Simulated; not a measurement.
# F4V2, r2SCAN: a self-consistent calculation at fixed positions

Program: an electronic-structure code (development build), plane waves with its own PAW datasets. The cell matches entry 1536149 of the Crystallography Open Database, at 0.993 times its volume per atom.

## Input

Lengths are in Å, energies in eV and positions fractional. Keys for the starting density, mixing and convergence are left out.

```yaml
crystal:
  lattice:
    - [4.79135899, 0.0, 0.0]
    - [0.0, 4.79135899, 0.0]
    - [0.0, 0.0, 3.22715934]
  atoms:
    - { symbol: F, position: [0.305, 0.305, 0.0] }
    - { symbol: F, position: [0.195, 0.805, 0.5] }
    - { symbol: F, position: [0.695, 0.695, 0.0] }
    - { symbol: F, position: [0.805, 0.195, 0.5] }
    - { symbol: V, position: [0.0, 0.0, 0.0] }
    - { symbol: V, position: [0.5, 0.5, 0.5] }
kpoints:
  mp_grid: { grid: [4, 4, 6], shift: [0.0, 0.0, 0.0] }
magnetization:
  spin_polarized: true
scf:
  occupations: { method: gaussian, width: 0.1092 }
hamiltonian:
  pseudopotentials: { kind: paw }
  xc: r2scan
basis:
  ecutwfc: 500
```

## Result

- Free energy: -9079.7911 eV per cell, -1513.2985 eV per atom (its zero depends on the PAW datasets)
- Energy extrapolated to zero smearing: -9079.7911 eV per cell
- Valence electrons: 54
- k-points at the start of the run: 24
- Spin: collinear
- Total spin moment of the cell: about 6.0 μB

Electrons near each atom are the smooth valence density's integral over a sphere (radii in Å: F 0.96, V 1.40). The spheres may overlap, only waves up to 11 Å⁻¹ are summed, and the values aren't ionic charges. The spin moments are the program's own, from other spheres that don't overlap.

| Atom | Electrons | Spin moment, μB |
|---|---|---|
| F 1 | 6.78 | 0.03 |
| F 2 | 6.78 | 0.03 |
| F 3 | 6.78 | 0.03 |
| F 4 | 6.78 | 0.03 |
| V 5 | 12.26 | 2.27 |
| V 6 | 12.26 | 2.27 |

Long-wave Fourier components of the smooth valence density, as its integral over the cell times exp(-iG·r), in electrons:

| h k l | d, Å | Re | Im |
|---|---|---|---|
| 1 1 0 | 3.388 | 20.7 | 0.00 |
| 1 -1 0 | 3.388 | 20.7 | 0.00 |
| 0 1 1 | 2.677 | 8.53 | 0.00 |
| 0 1 -1 | 2.677 | 8.53 | 0.00 |
| 1 0 1 | 2.677 | 8.53 | 0.00 |
| 1 0 -1 | 2.677 | 8.53 | 0.00 |
| 0 2 0 | 2.396 | -0.45 | 0.00 |
| 2 0 0 | 2.396 | -0.45 | 0.00 |
| 1 1 1 | 2.337 | -16.5 | 0.00 |
| 1 1 -1 | 2.337 | -16.5 | 0.00 |
| 1 -1 1 | 2.337 | 16.5 | 0.00 |
| 1 -1 -1 | 2.337 | 16.5 | 0.00 |
| 1 2 0 | 2.143 | 10.3 | 0.00 |
| 1 -2 0 | 2.143 | -10.3 | 0.00 |

This state isn't known to be the ground state.
